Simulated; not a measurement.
# SnB2O6Mg, PBE: a self-consistent calculation at fixed positions

Program: an electronic-structure code (development build), plane waves with its own PAW datasets. The cell is strained, with displaced atoms. It was generated, and needn't be a real material.

## Input

Lengths are in Å, energies in eV and positions fractional. Keys for the starting density, mixing and convergence are left out.

```yaml
crystal:
  lattice:
    - [2.317972, 4.177032, 0.039458]
    - [-2.378276, 4.211848, 0.039768]
    - [-2.358503, 1.463913, 4.678985]
  atoms:
    - { symbol: Sn, position: [0.500678, 0.001655, 0.483607] }
    - { symbol: B, position: [0.26068, 0.458303, 0.815901] }
    - { symbol: B, position: [0.738047, 0.542824, 0.201971] }
    - { symbol: O, position: [0.533616, 0.229936, 0.724864] }
    - { symbol: O, position: [0.233554, 0.777978, 0.73616] }
    - { symbol: O, position: [0.984085, 0.495474, 0.742683] }
    - { symbol: O, position: [0.466844, 0.764368, 0.253856] }
    - { symbol: O, position: [0.760326, 0.213187, 0.261213] }
    - { symbol: O, position: [0.030699, 0.486755, 0.270546] }
    - { symbol: Mg, position: [0.008628, 0.987097, 0.992674] }
kpoints:
  mp_grid: { grid: [5, 5, 4], shift: [0.5, 0.5, 0.0] }
magnetization:
  spin_polarized: false
scf:
  occupations: { method: fermi_dirac }
  lower_state_search: "off"
hamiltonian:
  pseudopotentials: { kind: paw }
  xc: pbe
basis:
  ecutwfc: 420
```

## Result

- Free energy: -11669.2347 eV per cell, -1166.9235 eV per atom (its zero depends on the PAW datasets)
- Energy extrapolated to zero smearing: -11669.2347 eV per cell
- Valence electrons: 66
- k-points at the start of the run: 51
- Spin: not polarised

Electrons near each atom are the smooth valence density's integral over a sphere (radii in Å: Sn 1.40, B 1.15, O 0.95, Mg 1.40). The spheres may overlap, only waves up to 11 Å⁻¹ are summed, and the values aren't ionic charges.

| Atom | Electrons |
|---|---|
| Sn 1 | 12.55 |
| B 2 | 5.66 |
| B 3 | 5.80 |
| O 4 | 5.84 |
| O 5 | 5.95 |
| O 6 | 6.00 |
| O 7 | 5.98 |
| O 8 | 5.89 |
| O 9 | 6.00 |
| Mg 10 | 9.52 |

Long-wave Fourier components of the smooth valence density, as the integral over the cell of the density times exp(-iG·r), in electrons:

| h k l | d, Å | Re | Im |
|---|---|---|---|
| 0 0 1 | 4.665 | -3.69 | -0.74 |
| 1 1 0 | 3.995 | -1.35 | 0.79 |
| 0 1 1 | 3.965 | -1.64 | 0.63 |
| 1 0 0 | 3.920 | -1.02 | -0.82 |
| 1 1 1 | 3.629 | 6.29 | 0.63 |
| 0 1 0 | 3.537 | 6.99 | 0.05 |
| 1 0 -1 | 3.505 | 7.32 | -2.19 |
| 0 1 2 | 2.680 | 21.1 | 1.76 |
| 1 0 1 | 2.667 | 21.0 | 0.94 |
| 1 1 -1 | 2.661 | 21.9 | -1.40 |
| 1 2 1 | 2.418 | 4.94 | 0.65 |
| 2 1 0 | 2.387 | 4.51 | -0.04 |
| 1 1 2 | 2.350 | -0.38 | -1.29 |
| 1 -1 -1 | 2.348 | 5.10 | -0.99 |

This state isn't known to be the ground state.
